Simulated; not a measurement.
# Ba4Th4O12, r2SCAN: a self-consistent calculation at fixed positions

Program: an electronic-structure code (development build), plane waves with its own PAW datasets. The cell is disordered. It was generated, and needn't be a real material.

## Input

Lengths are in Å, energies in eV and positions fractional. Keys for the starting density, mixing and convergence are left out.

```yaml
crystal:
  lattice:
    - [6.609754, -0.419321, 0.793835]
    - [-1.131682, 7.353519, 1.091828]
    - [1.237999, -0.053777, 8.285576]
  atoms:
    - { symbol: Ba, position: [0.527273, 0.518993, 0.015688] }
    - { symbol: Ba, position: [0.631133, 0.814798, 0.299143] }
    - { symbol: Ba, position: [0.179022, 0.212168, 0.387172] }
    - { symbol: Ba, position: [0.747956, 0.137204, 0.923294] }
    - { symbol: Th, position: [0.814148, 0.827497, 0.650129] }
    - { symbol: Th, position: [0.095952, 0.661269, 0.321804] }
    - { symbol: Th, position: [0.364534, 0.248435, 0.738272] }
    - { symbol: Th, position: [0.72215, 0.287558, 0.304094] }
    - { symbol: O, position: [0.394288, 0.910366, 0.809406] }
    - { symbol: O, position: [0.435849, 0.638603, 0.639776] }
    - { symbol: O, position: [0.982968, 0.569327, 0.009775] }
    - { symbol: O, position: [0.654533, 0.525465, 0.501778] }
    - { symbol: O, position: [0.750577, 0.211596, 0.605844] }
    - { symbol: O, position: [0.236135, 0.766647, 0.997923] }
    - { symbol: O, position: [0.502956, 0.019314, 0.550179] }
    - { symbol: O, position: [0.375537, 0.501993, 0.494362] }
    - { symbol: O, position: [0.107818, 0.429881, 0.115357] }
    - { symbol: O, position: [0.970423, 0.786341, 0.062202] }
    - { symbol: O, position: [0.082168, 0.393735, 0.919685] }
    - { symbol: O, position: [0.367245, 0.935269, 0.107723] }
kpoints:
  mp_grid: { grid: [3, 3, 3], shift: [0.0, 0.0, 0.0] }
magnetization:
  spin_polarized: false
scf:
  occupations: { method: methfessel_paxton, width: 0.0349 }
  lower_state_search: "off"
hamiltonian:
  pseudopotentials: { kind: paw }
  xc: r2scan
basis:
  ecutwfc: 500
```

## Result

- Free energy: -83636.6862 eV per cell, -4181.8343 eV per atom (its zero depends on the PAW datasets)
- Energy extrapolated to zero smearing: -83636.6865 eV per cell
- Valence electrons: 160
- k-points at the start of the run: 14
- Spin: not polarised

Electrons near each atom are the smooth valence density's integral over a sphere (radii in Å: Ba 1.40, Th 1.40, O 0.95). The spheres may overlap, only waves up to 11 Å⁻¹ are summed, and the values aren't ionic charges.

| Atom | Electrons |
|---|---|
| Ba 1 | 7.49 |
| Ba 2 | 7.49 |
| Ba 3 | 7.49 |
| Ba 4 | 7.48 |
| Th 5 | 8.45 |
| Th 6 | 8.50 |
| Th 7 | 8.40 |
| Th 8 | 8.56 |
| O 9 | 5.41 |
| O 10 | 5.43 |
| O 11 | 5.45 |
| O 12 | 5.57 |
| O 13 | 5.56 |
| O 14 | 5.40 |
| O 15 | 5.52 |
| O 16 | 5.53 |
| O 17 | 5.60 |
| O 18 | 5.50 |
| O 19 | 5.55 |
| O 20 | 5.49 |

Long-wave Fourier components of the smooth valence density, as its integral over the cell times exp(-iG·r), in electrons:

| h k l | d, Å | Re | Im |
|---|---|---|---|
| 0 0 1 | 7.954 | 0.00 | -2.70 |
| 0 1 0 | 7.263 | -11.2 | 4.19 |
| 1 0 0 | 6.255 | -11.4 | -1.03 |
| 0 1 1 | 5.905 | 3.60 | 17.7 |
| 1 0 1 | 5.818 | 17.0 | -26.1 |
| 1 -1 0 | 5.405 | -14.4 | 4.94 |
| 0 1 -1 | 4.948 | -8.46 | -1.83 |
| 1 -1 1 | 4.752 | -22.6 | 5.00 |
| 1 1 1 | 4.356 | -6.36 | 1.38 |
| 1 0 -1 | 4.336 | 19.0 | 1.60 |
| 1 1 0 | 4.272 | -4.84 | 7.74 |
| 1 -1 -1 | 4.234 | -14.7 | -10.0 |
| 0 0 2 | 3.977 | 17.2 | -5.78 |
| 1 0 2 | 3.918 | 6.57 | 5.52 |

This state isn't known to be the ground state.
